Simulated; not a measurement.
# Rh3Ta, a composed functional: a self-consistent calculation at fixed positions

Program: an electronic-structure code (development build), plane waves with its own PAW datasets. The cell is strained, with displaced atoms. It was generated, and needn't be a real material.

## Input

Lengths are in Å, energies in eV and positions fractional. Keys for the starting density, mixing and convergence are left out.

```yaml
crystal:
  lattice:
    - [3.841909, -0.005522, 0.015589]
    - [-0.005522, 3.900677, 0.014094]
    - [0.015589, 0.014094, 3.92917]
  atoms:
    - { symbol: Rh, position: [0.970659, 0.501965, 0.523684] }
    - { symbol: Rh, position: [0.507946, 0.057003, 0.563277] }
    - { symbol: Rh, position: [0.515792, 0.511369, 0.954269] }
    - { symbol: Ta, position: [0.963401, 0.078248, 0.978409] }
kpoints:
  mp_grid: { grid: [5, 5, 5], shift: [0.5, 0.0, 0.5] }
magnetization:
  spin_polarized: false
scf:
  occupations: { method: fermi_dirac }
  lower_state_search: "off"
hamiltonian:
  pseudopotentials: { kind: paw }
  xc: { exchange: rpbe, correlation: pbe }
basis:
  ecutwfc: 420
```

## Result

- Free energy: -29176.2258 eV per cell, -7294.0564 eV per atom (its zero depends on the PAW datasets)
- Energy extrapolated to zero smearing: -29176.1758 eV per cell
- Valence electrons: 64
- k-points at the start of the run: 63
- Spin: not polarised

Electrons near each atom are the smooth valence density's integral over a sphere (radii in Å: Rh 1.40, Ta 1.40). The spheres may overlap, only waves up to 11 Å⁻¹ are summed, and the values aren't ionic charges.

| Atom | Electrons |
|---|---|
| Rh 1 | 16.68 |
| Rh 2 | 16.76 |
| Rh 3 | 16.77 |
| Ta 4 | 11.58 |

Long-wave Fourier components of the smooth valence density, as its integral over the cell times exp(-iG·r), in electrons:

| h k l | d, Å | Re | Im |
|---|---|---|---|
| 0 0 1 | 3.929 | -3.82 | 11.7 |
| 0 1 0 | 3.901 | -6.15 | -7.46 |
| 1 0 0 | 3.842 | -4.71 | 6.16 |
| 0 1 1 | 2.778 | -1.59 | 1.06 |
| 0 1 -1 | 2.758 | -4.65 | 0.89 |
| 1 0 1 | 2.758 | -5.26 | -4.33 |
| 1 -1 0 | 2.741 | -4.88 | -1.28 |
| 1 0 -1 | 2.736 | -3.38 | 4.38 |
| 1 1 0 | 2.733 | -3.42 | -0.98 |
| 1 1 1 | 2.255 | 25.4 | -5.13 |
| 1 -1 1 | 2.249 | 26.0 | 4.88 |
| 1 -1 -1 | 2.247 | 24.3 | 7.65 |
| 1 1 -1 | 2.232 | 26.0 | -2.68 |
| 0 0 2 | 1.964 | 19.2 | -2.11 |

This state isn't known to be the ground state.
